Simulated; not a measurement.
# Mg2Er2, LDA with spin-orbit coupling: a self-consistent calculation at fixed positions

Program: an electronic-structure code (development build), plane waves with its own PAW datasets. The cell matches entry 1524576 of the Crystallography Open Database, at 0.970 times its volume per atom.

## Input

Lengths are in Å, energies in eV and positions fractional. Keys for the starting density, mixing and convergence are left out.

```yaml
crystal:
  lattice:
    - [7.43626, 0.0, 0.0]
    - [0.0, 3.71813, 0.0]
    - [0.0, 0.0, 3.71813]
  atoms:
    - { symbol: Mg, position: [0.25, 0.5, 0.5] }
    - { symbol: Mg, position: [0.75, 0.5, 0.5] }
    - { symbol: Er, position: [0.0, 0.0, 0.0], spin: 3, spin_axis: [1.0, 0.0, 0.0] }
    - { symbol: Er, position: [0.5, 0.0, 0.0], spin: 3, spin_axis: [1.0, 0.0, 0.0] }
kpoints:
  mp_grid: { grid: [3, 5, 5], shift: [0.0, 0.5, 0.5] }
magnetization:
  noncollinear: true
  spin_orbit: true
scf:
  occupations: { method: fermi_dirac }
hamiltonian:
  pseudopotentials: { kind: paw_fr }
  xc: lda
basis:
  ecutwfc: 420
```

## Result

- Free energy: -27556.3604 eV per cell, -6889.0901 eV per atom (its zero depends on the PAW datasets)
- Energy extrapolated to zero smearing: -27556.0496 eV per cell
- Valence electrons: 64
- k-points at the start of the run: 12
- Spin: spinor wavefunctions
- Total spin moment of the cell: about (4.5, 0.0, 0.0) μB

Electrons near each atom are the smooth valence density's integral over a sphere (radii in Å: Mg 1.40, Er 1.40). The spheres may overlap, only waves up to 11 Å⁻¹ are summed, and the values aren't ionic charges. The spin moments are the program's own, under a smooth weight round each atom that overlaps its neighbours', so an atom can show some of a neighbour's spin and they needn't add up to the total.

| Atom | Electrons | Spin moment (x, y, z), μB |
|---|---|---|
| Mg 1 | 9.03 | 0.00, 0.00, 0.00 |
| Mg 2 | 9.03 | 0.00, 0.00, 0.00 |
| Er 3 | 19.98 | 2.18, 0.00, 0.00 |
| Er 4 | 19.98 | 2.18, 0.00, 0.00 |

Long-wave Fourier components of the smooth valence density, as its integral over the cell times exp(-iG·r), in electrons:

| h k l | d, Å | Re | Im |
|---|---|---|---|
| 0 0 1 | 3.718 | 17.1 | 0.00 |
| 0 1 0 | 3.718 | 17.1 | 0.00 |
| 2 0 0 | 3.718 | 17.1 | 0.00 |
| 0 1 1 | 2.629 | 39.7 | 0.00 |
| 0 1 -1 | 2.629 | 39.7 | 0.00 |
| 2 0 1 | 2.629 | 39.7 | 0.00 |
| 2 0 -1 | 2.629 | 39.7 | 0.00 |
| 2 1 0 | 2.629 | 39.7 | 0.00 |
| 2 -1 0 | 2.629 | 39.7 | 0.00 |
| 2 1 1 | 2.147 | 10.3 | 0.00 |
| 2 1 -1 | 2.147 | 10.3 | 0.00 |
| 2 -1 1 | 2.147 | 10.3 | 0.00 |
| 2 -1 -1 | 2.147 | 10.3 | 0.00 |
| 0 0 2 | 1.859 | 29.8 | 0.00 |

A later search on this cell and these settings reached a state 1.8 meV per atom lower, so the state above isn't the ground state. An open f shell has many self-consistent states, and a run often ends in a higher one.
